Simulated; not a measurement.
# HoN, HSE06: a self-consistent calculation at fixed positions

Program: an electronic-structure code (development build), plane waves with its own PAW datasets. The cell matches entry 1537714 of the Crystallography Open Database, at 1.016 times its volume per atom.

## Input

Lengths are in Å, energies in eV and positions fractional. Keys for the starting density, mixing and convergence are left out.

```yaml
crystal:
  lattice:
    - [0.0, 2.448242, 2.448242]
    - [2.448242, 0.0, 2.448242]
    - [2.448242, 2.448242, 0.0]
  atoms:
    - { symbol: Ho, position: [0.0, 0.0, 0.0], spin: 4.0 }
    - { symbol: "N", position: [0.5, 0.5, 0.5], spin: 0.0 }
kpoints:
  mp_grid: { grid: [4, 4, 4], shift: [0, 0, 0] }
magnetization:
  spin_polarized: true
scf:
  occupations: { method: gaussian, width: 0.0162 }
hamiltonian:
  pseudopotentials: { kind: paw }
  xc: hse06
basis:
  ecutwfc: 420
```

## Result

The hybrid ran on the mesh above. Its free energy and density were then corrected to a 6×6×6 mesh, by adding the change that a PBE run showed between the two meshes.

- Free energy: -11707.2833 eV per cell, -5853.6416 eV per atom (its zero depends on the PAW datasets)
- Valence electrons: 26
- Spin: collinear
- Total spin moment of the cell: about 4.0 μB

Electrons near each atom are the smooth valence density's integral over a sphere (radii in Å: Ho 1.40, N 1.02). The spheres may overlap, only waves up to 11 Å⁻¹ are summed, and the values aren't ionic charges. The spin moments are the program's own, from other spheres that don't overlap.

| Atom | Electrons | Spin moment, μB |
|---|---|---|
| Ho 1 | 18.87 | 3.98 |
| N 2 | 4.87 | -0.03 |

Long-wave Fourier components of the smooth valence density, as its integral over the cell times exp(-iG·r), in electrons:

| h k l | d, Å | Re | Im |
|---|---|---|---|
| 0 0 1 | 2.827 | 9.50 | 0.00 |
| 0 1 0 | 2.827 | 9.50 | 0.00 |
| 1 0 0 | 2.827 | 9.50 | 0.00 |
| 1 1 1 | 2.827 | 9.50 | 0.00 |
| 0 1 1 | 2.448 | 14.3 | 0.00 |
| 1 0 1 | 2.448 | 14.3 | 0.00 |
| 1 1 0 | 2.448 | 14.3 | 0.00 |
| 0 1 -1 | 1.731 | 9.03 | 0.00 |
| 1 0 -1 | 1.731 | 9.03 | 0.00 |
| 1 1 2 | 1.731 | 9.03 | 0.00 |
| 1 2 1 | 1.731 | 9.03 | 0.00 |
| 1 -1 0 | 1.731 | 9.03 | 0.00 |
| 2 1 1 | 1.731 | 9.03 | 0.00 |
| 0 1 2 | 1.476 | 4.86 | 0.00 |

This state isn't known to be the ground state. A hybrid can settle in a wrong state on a partly filled d or f shell, so these values are doubtful.
